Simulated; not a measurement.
# Nb4Ni4Ge4, PBE: a self-consistent calculation at fixed positions

Program: an electronic-structure code (development build), plane waves with its own PAW datasets. The cell is strained, with displaced atoms. It was generated, and needn't be a real material.

## Input

Lengths are in Å, energies in eV and positions fractional. Keys for the starting density, mixing and convergence are left out.

```yaml
crystal:
  lattice:
    - [6.324226, 0.031565, 0.0275]
    - [0.018849, 3.778502, -0.028878]
    - [0.031449, -0.055304, 7.208794]
  atoms:
    - { symbol: Nb, position: [0.011508, 0.231202, 0.677602] }
    - { symbol: Nb, position: [0.478027, 0.739394, 0.176292] }
    - { symbol: Nb, position: [0.525485, 0.258298, 0.807794] }
    - { symbol: Nb, position: [0.98297, 0.759298, 0.341082] }
    - { symbol: Ni, position: [0.17232, 0.230879, 0.06678] }
    - { symbol: Ni, position: [0.340582, 0.769019, 0.567061] }
    - { symbol: Ni, position: [0.658124, 0.259186, 0.43666] }
    - { symbol: Ni, position: [0.840895, 0.775864, 0.931239] }
    - { symbol: Ge, position: [0.299621, 0.252119, 0.376262] }
    - { symbol: Ge, position: [0.227087, 0.730922, 0.88034] }
    - { symbol: Ge, position: [0.789596, 0.266919, 0.109291] }
    - { symbol: Ge, position: [0.719831, 0.770442, 0.607988] }
kpoints:
  mp_grid: { grid: [3, 5, 3], shift: [0.0, 0.0, 0.0] }
magnetization:
  spin_polarized: false
scf:
  occupations: { method: cold, width: 0.0118 }
  lower_state_search: "off"
hamiltonian:
  pseudopotentials: { kind: paw }
  xc: pbe
basis:
  ecutwfc: 420
```

## Result

- Free energy: -58753.4765 eV per cell, -4896.1230 eV per atom (its zero depends on the PAW datasets)
- Energy extrapolated to zero smearing: -58753.4765 eV per cell
- Valence electrons: 180
- k-points at the start of the run: 23
- Spin: not polarised

Electrons near each atom are the smooth valence density's integral over a sphere (radii in Å: Nb 1.40, Ni 1.38, Ge 1.40). The spheres may overlap, only waves up to 11 Å⁻¹ are summed, and the values aren't ionic charges.

| Atom | Electrons |
|---|---|
| Nb 1 | 11.31 |
| Nb 2 | 11.32 |
| Nb 3 | 11.32 |
| Nb 4 | 11.28 |
| Ni 5 | 17.99 |
| Ni 6 | 18.05 |
| Ni 7 | 18.11 |
| Ni 8 | 18.01 |
| Ge 9 | 13.60 |
| Ge 10 | 13.54 |
| Ge 11 | 13.48 |
| Ge 12 | 13.71 |

Long-wave Fourier components of the smooth valence density, as the integral over the cell of the density times exp(-iG·r), in electrons:

| h k l | d, Å | Re | Im |
|---|---|---|---|
| 0 0 1 | 7.208 | -2.12 | 1.36 |
| 1 0 0 | 6.324 | -2.44 | -0.03 |
| 1 0 1 | 4.775 | 19.2 | -0.65 |
| 1 0 -1 | 4.733 | 22.7 | -2.86 |
| 0 1 0 | 3.778 | 4.44 | -0.23 |
| 0 0 2 | 3.604 | 25.6 | 0.07 |
| 0 1 -1 | 3.368 | 22.3 | -3.73 |
| 0 1 1 | 3.325 | -24.0 | 1.50 |
| 1 1 0 | 3.258 | 3.74 | 1.17 |
| 1 -1 0 | 3.229 | 2.51 | -1.40 |
| 2 0 0 | 3.162 | -33.2 | 5.32 |
| 1 0 2 | 3.143 | 1.77 | 3.31 |
| 1 0 -2 | 3.119 | 0.88 | 2.01 |
| 1 1 -1 | 2.978 | -8.30 | -2.66 |

This state isn't known to be the ground state. Spin polarisation was switched off, and a magnetic state may lie much lower.
